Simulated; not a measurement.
# Tm2Si2O7, r2SCAN: a self-consistent calculation at fixed positions

Program: an electronic-structure code (development build), plane waves with its own PAW datasets. The cell is a slab in vacuum. It was generated, and needn't be a real material.

## Input

Lengths are in Å, energies in eV and positions fractional. Keys for the starting density, mixing and convergence are left out.

```yaml
crystal:
  lattice:
    - [7.650827, 0.0, 0.0]
    - [-0.549237, 5.632617, 0.0]
    - [0.0, 0.0, 19.88539234]
  atoms:
    - { symbol: Tm, position: [0.01471, 0.464959, 0.5460183] }
    - { symbol: Tm, position: [0.355156, 0.721999, 0.44134927] }
    - { symbol: Si, position: [0.573472, 0.370256, 0.55490518] }
    - { symbol: Si, position: [0.816794, 0.767426, 0.42744945] }
    - { symbol: O, position: [0.529665, 0.420777, 0.47564943] }
    - { symbol: O, position: [0.850797, 0.710927, 0.50236668] }
    - { symbol: O, position: [0.397886, 0.163011, 0.57255055] }
    - { symbol: O, position: [0.738883, 0.257327, 0.55442612] }
    - { symbol: O, position: [0.23237, 0.751551, 0.53734679] }
    - { symbol: O, position: [0.645066, 0.924965, 0.42911168] }
    - { symbol: O, position: [0.134416, 0.406666, 0.44432514] }
kpoints:
  mp_grid: { grid: [3, 3, 1], shift: [0.5, 0.0, 0.0] }
magnetization:
  spin_polarized: false
scf:
  occupations: { method: gaussian, width: 0.0886 }
  lower_state_search: standard
hamiltonian:
  pseudopotentials: { kind: paw }
  xc: r2scan
efield:
  axis: 3
  dipole_correction: true
basis:
  ecutwfc: 500
```

## Result

- Free energy: -31099.8129 eV per cell, -2827.2557 eV per atom (its zero depends on the PAW datasets)
- Energy extrapolated to zero smearing: -31099.7591 eV per cell
- Valence electrons: 96
- k-points at the start of the run: 5
- Spin: not polarised

Electrons near each atom are the smooth valence density's integral over a sphere (radii in Å: Tm 1.40, Si 1.40, O 0.95). The spheres may overlap, only waves up to 11 Å⁻¹ are summed, and the values aren't ionic charges.

| Atom | Electrons |
|---|---|
| Tm 1 | 20.84 |
| Tm 2 | 20.76 |
| Si 3 | 6.33 |
| Si 4 | 5.07 |
| O 5 | 5.69 |
| O 6 | 5.86 |
| O 7 | 5.52 |
| O 8 | 5.88 |
| O 9 | 5.53 |
| O 10 | 5.67 |
| O 11 | 5.47 |

Long-wave Fourier components of the smooth valence density, as its integral over the cell times exp(-iG·r), in electrons:

| h k l | d, Å | Re | Im |
|---|---|---|---|
| 0 0 1 | 19.885 | -89.8 | -1.51 |
| 0 0 2 | 9.943 | 72.7 | 2.23 |
| 1 0 0 | 7.615 | 0.06 | -11.8 |
| 1 0 1 | 7.111 | -3.70 | 19.0 |
| 1 0 -1 | 7.111 | 2.13 | 2.98 |
| 0 0 3 | 6.628 | -48.6 | -1.72 |
| 1 0 2 | 6.045 | 8.38 | -23.8 |
| 1 0 -2 | 6.045 | -2.97 | 6.63 |
| 0 1 0 | 5.633 | -27.4 | 13.1 |
| 0 1 1 | 5.419 | 38.6 | -15.7 |
| 0 1 -1 | 5.419 | 14.6 | -9.13 |
| 1 0 3 | 5.000 | -13.2 | 25.8 |
| 1 0 -3 | 5.000 | 2.83 | -16.1 |
| 0 0 4 | 4.971 | 22.6 | 0.05 |

This state isn't known to be the ground state.
